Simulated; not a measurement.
# Pb2Ti2O6, PBE +U: a self-consistent calculation at fixed positions

Program: an electronic-structure code (development build), plane waves with its own PAW datasets. The cell matches entry 2107531 of the Crystallography Open Database, at 1.008 times its volume per atom.

## Input

Lengths are in Å, energies in eV and positions fractional. Keys for the starting density, mixing and convergence are left out.

```yaml
crystal:
  lattice:
    - [7.95014574, 0.0, 0.0]
    - [0.0, 3.97507287, 0.0]
    - [0.0, 0.0, 3.97507287]
  atoms:
    - { symbol: Pb, position: [0.0, 0.0, 0.0] }
    - { symbol: Pb, position: [0.5, 0.0, 0.0] }
    - { symbol: Ti, position: [0.25, 0.5, 0.5] }
    - { symbol: Ti, position: [0.75, 0.5, 0.5] }
    - { symbol: O, position: [0.0, 0.5, 0.5] }
    - { symbol: O, position: [0.5, 0.5, 0.5] }
    - { symbol: O, position: [0.25, 0.0, 0.5] }
    - { symbol: O, position: [0.75, 0.0, 0.5] }
    - { symbol: O, position: [0.25, 0.5, 0.0] }
    - { symbol: O, position: [0.75, 0.5, 0.0] }
kpoints:
  mp_grid: { grid: [3, 5, 5], shift: [0.0, 0.0, 0.0] }
magnetization:
  spin_polarized: false
scf:
  occupations: { method: fermi_dirac, width: 0.0818 }
hamiltonian:
  pseudopotentials: { kind: paw }
  xc: pbe
  hubbard:
    projectors: all-electron-ortho-atomic
    sites: [{ species: Ti, l: d, u: 7.34, j: 0.74 }]
basis:
  ecutwfc: 420
```

## Result

- Free energy: -32213.7708 eV per cell, -3221.3771 eV per atom (its zero depends on the PAW datasets)
- Energy extrapolated to zero smearing: -32213.7708 eV per cell
- Valence electrons: 88
- k-points at the start of the run: 12
- Spin: not polarised

Electrons near each atom are the smooth valence density's integral over a sphere (radii in Å: Pb 1.40, Ti 1.40, O 0.95). The spheres may overlap, only waves up to 11 Å⁻¹ are summed, and the values aren't ionic charges.

| Atom | Electrons |
|---|---|
| Pb 1 | 11.78 |
| Pb 2 | 11.78 |
| Ti 3 | 11.58 |
| Ti 4 | 11.58 |
| O 5 | 5.72 |
| O 6 | 5.72 |
| O 7 | 5.72 |
| O 8 | 5.72 |
| O 9 | 5.72 |
| O 10 | 5.72 |

Eigenvalues of the Hubbard occupation matrices (for one spin):

- Ti 3 3d: 0.14 0.14 0.14 0.29 0.29
- Ti 4 3d: 0.14 0.14 0.14 0.29 0.29

Long-wave Fourier components of the smooth valence density, as its integral over the cell times exp(-iG·r), in electrons:

| h k l | d, Å | Re | Im |
|---|---|---|---|
| 0 0 1 | 3.975 | -8.49 | 0.00 |
| 0 1 0 | 3.975 | -8.49 | 0.00 |
| 2 0 0 | 3.975 | -8.49 | 0.00 |
| 0 1 1 | 2.811 | 18.5 | 0.00 |
| 0 1 -1 | 2.811 | 18.5 | 0.00 |
| 2 0 1 | 2.811 | 18.5 | 0.00 |
| 2 0 -1 | 2.811 | 18.5 | 0.00 |
| 2 1 0 | 2.811 | 18.5 | 0.00 |
| 2 -1 0 | 2.811 | 18.5 | 0.00 |
| 2 1 1 | 2.295 | 21.4 | 0.00 |
| 2 1 -1 | 2.295 | 21.4 | 0.00 |
| 2 -1 1 | 2.295 | 21.4 | 0.00 |
| 2 -1 -1 | 2.295 | 21.4 | 0.00 |
| 0 0 2 | 1.988 | 36.0 | 0.00 |

This state isn't known to be the ground state.
